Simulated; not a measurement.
# Ru2PrGe2, PBE: a self-consistent calculation at fixed positions

Program: an electronic-structure code (development build), plane waves with its own PAW datasets. The cell matches entry 1538019 of the Crystallography Open Database, at 1.001 times its volume per atom.

## Input

Lengths are in Å, energies in eV and positions fractional. Keys for the starting density, mixing and convergence are left out.

```yaml
crystal:
  lattice:
    - [-2.13216313, 2.13216313, 5.01255898]
    - [2.13216313, -2.13216313, 5.01255898]
    - [2.13216313, 2.13216313, -5.01255898]
  atoms:
    - { symbol: Ru, position: [0.75, 0.25, 0.5] }
    - { symbol: Ru, position: [0.25, 0.75, 0.5] }
    - { symbol: Pr, position: [0.0, 0.0, 0.0] }
    - { symbol: Ge, position: [0.375, 0.375, 0.0] }
    - { symbol: Ge, position: [0.625, 0.625, 0.0] }
kpoints:
  mp_grid: { grid: [5, 5, 6], shift: [0.5, 0.5, 0.5] }
magnetization:
  spin_polarized: true
scf:
  occupations: { method: fermi_dirac, width: 0.091 }
hamiltonian:
  pseudopotentials: { kind: paw }
  xc: pbe
basis:
  ecutwfc: 420
```

## Result

- Free energy: -27285.0864 eV per cell, -5457.0173 eV per atom (its zero depends on the PAW datasets)
- Energy extrapolated to zero smearing: -27284.9970 eV per cell
- Valence electrons: 73
- k-points at the start of the run: 45
- Spin: collinear
- Total spin moment of the cell: about 2.1 μB

Electrons near each atom are the smooth valence density's integral over a sphere (radii in Å: Ru 1.40, Pr 1.40, Ge 1.40). The spheres may overlap, only waves up to 11 Å⁻¹ are summed, and the values aren't ionic charges. The spin moments are the program's own, from other spheres that don't overlap.

| Atom | Electrons | Spin moment, μB |
|---|---|---|
| Ru 1 | 15.31 | -0.08 |
| Ru 2 | 15.31 | -0.08 |
| Pr 3 | 10.40 | 2.08 |
| Ge 4 | 13.47 | 0.00 |
| Ge 5 | 13.47 | 0.00 |

Long-wave Fourier components of the smooth valence density, as its integral over the cell times exp(-iG·r), in electrons:

| h k l | d, Å | Re | Im |
|---|---|---|---|
| 1 1 -1 | 5.013 | -17.3 | 0.00 |
| 0 1 0 | 3.924 | -7.93 | 0.00 |
| 0 1 -1 | 3.924 | -7.93 | 0.00 |
| 1 0 0 | 3.924 | -7.93 | 0.00 |
| 1 0 -1 | 3.924 | -7.93 | 0.00 |
| 0 0 1 | 3.015 | 5.59 | 0.00 |
| 1 -1 0 | 3.015 | 5.60 | 0.00 |
| 1 2 -2 | 2.630 | 17.2 | 0.00 |
| 1 2 -1 | 2.630 | 17.2 | 0.00 |
| 2 1 -1 | 2.630 | 17.2 | 0.00 |
| 2 1 -2 | 2.630 | 17.2 | 0.00 |
| 0 2 -1 | 2.584 | 20.9 | 0.00 |
| 1 1 0 | 2.584 | 20.9 | 0.00 |
| 1 1 -2 | 2.584 | 20.9 | 0.00 |

This state isn't known to be the ground state. An open f shell has many self-consistent states, and a run often ends in a higher one.
